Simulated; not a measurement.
# Ta2Ag2Se2Te2, a composed functional: a self-consistent calculation at fixed positions

Program: an electronic-structure code (development build), plane waves with its own PAW datasets. The cell is a known structure type with other elements put in, at an estimated volume. It was generated, and needn't be a real material.

## Input

Lengths are in Å, energies in eV and positions fractional. Keys for the starting density, mixing and convergence are left out.

```yaml
crystal:
  lattice:
    - [4.299138, 0.0, 0.0]
    - [0.0, 4.299138, 0.0]
    - [0.0, 0.0, 9.539761]
  atoms:
    - { symbol: Ta, position: [0.25, 0.25, 0.34758] }
    - { symbol: Ta, position: [0.75, 0.75, 0.65242] }
    - { symbol: Ag, position: [0.75, 0.25, 0.0] }
    - { symbol: Ag, position: [0.25, 0.75, 0.0] }
    - { symbol: Se, position: [0.75, 0.75, 0.1968] }
    - { symbol: Se, position: [0.25, 0.25, 0.8032] }
    - { symbol: Te, position: [0.75, 0.25, 0.5] }
    - { symbol: Te, position: [0.25, 0.75, 0.5] }
kpoints:
  mp_grid: { grid: [4, 4, 2], shift: [0.0, 0.0, 0.0] }
magnetization:
  spin_polarized: false
scf:
  occupations: { method: fermi_dirac }
  lower_state_search: "off"
hamiltonian:
  pseudopotentials: { kind: paw }
  xc: { exchange: r2scan, correlation: pbe }
basis:
  ecutwfc: 500
```

## Result

- Free energy: -60030.8668 eV per cell, -7503.8583 eV per atom (its zero depends on the PAW datasets)
- Energy extrapolated to zero smearing: -60030.7631 eV per cell
- Valence electrons: 128
- k-points at the start of the run: 12
- Spin: not polarised

Electrons near each atom are the smooth valence density's integral over a sphere (radii in Å: Ta 1.40, Ag 1.40, Se 1.40, Te 1.40). The spheres may overlap, only waves up to 11 Å⁻¹ are summed, and the values aren't ionic charges.

| Atom | Electrons |
|---|---|
| Ta 1 | 11.40 |
| Ta 2 | 11.40 |
| Ag 3 | 17.91 |
| Ag 4 | 17.91 |
| Se 5 | 14.97 |
| Se 6 | 14.97 |
| Te 7 | 14.71 |
| Te 8 | 14.71 |

Long-wave Fourier components of the smooth valence density, as its integral over the cell times exp(-iG·r), in electrons:

| h k l | d, Å | Re | Im |
|---|---|---|---|
| 0 0 1 | 9.540 | 2.47 | 0.00 |
| 0 0 2 | 4.770 | 29.7 | 0.00 |
| 0 1 1 | 3.920 | 10.0 | 0.00 |
| 0 1 -1 | 3.920 | -10.0 | 0.00 |
| 1 0 1 | 3.920 | 10.0 | 0.00 |
| 1 0 -1 | 3.920 | -10.0 | 0.00 |
| 0 1 2 | 3.193 | 27.5 | 0.00 |
| 0 1 -2 | 3.193 | -27.5 | 0.00 |
| 1 0 2 | 3.193 | 27.5 | 0.00 |
| 1 0 -2 | 3.193 | -27.5 | 0.00 |
| 0 0 3 | 3.180 | 0.98 | 0.00 |
| 1 1 0 | 3.040 | 9.18 | 0.00 |
| 1 -1 0 | 3.040 | -9.18 | 0.00 |
| 1 1 1 | 2.896 | 6.90 | 0.00 |

This state isn't known to be the ground state.
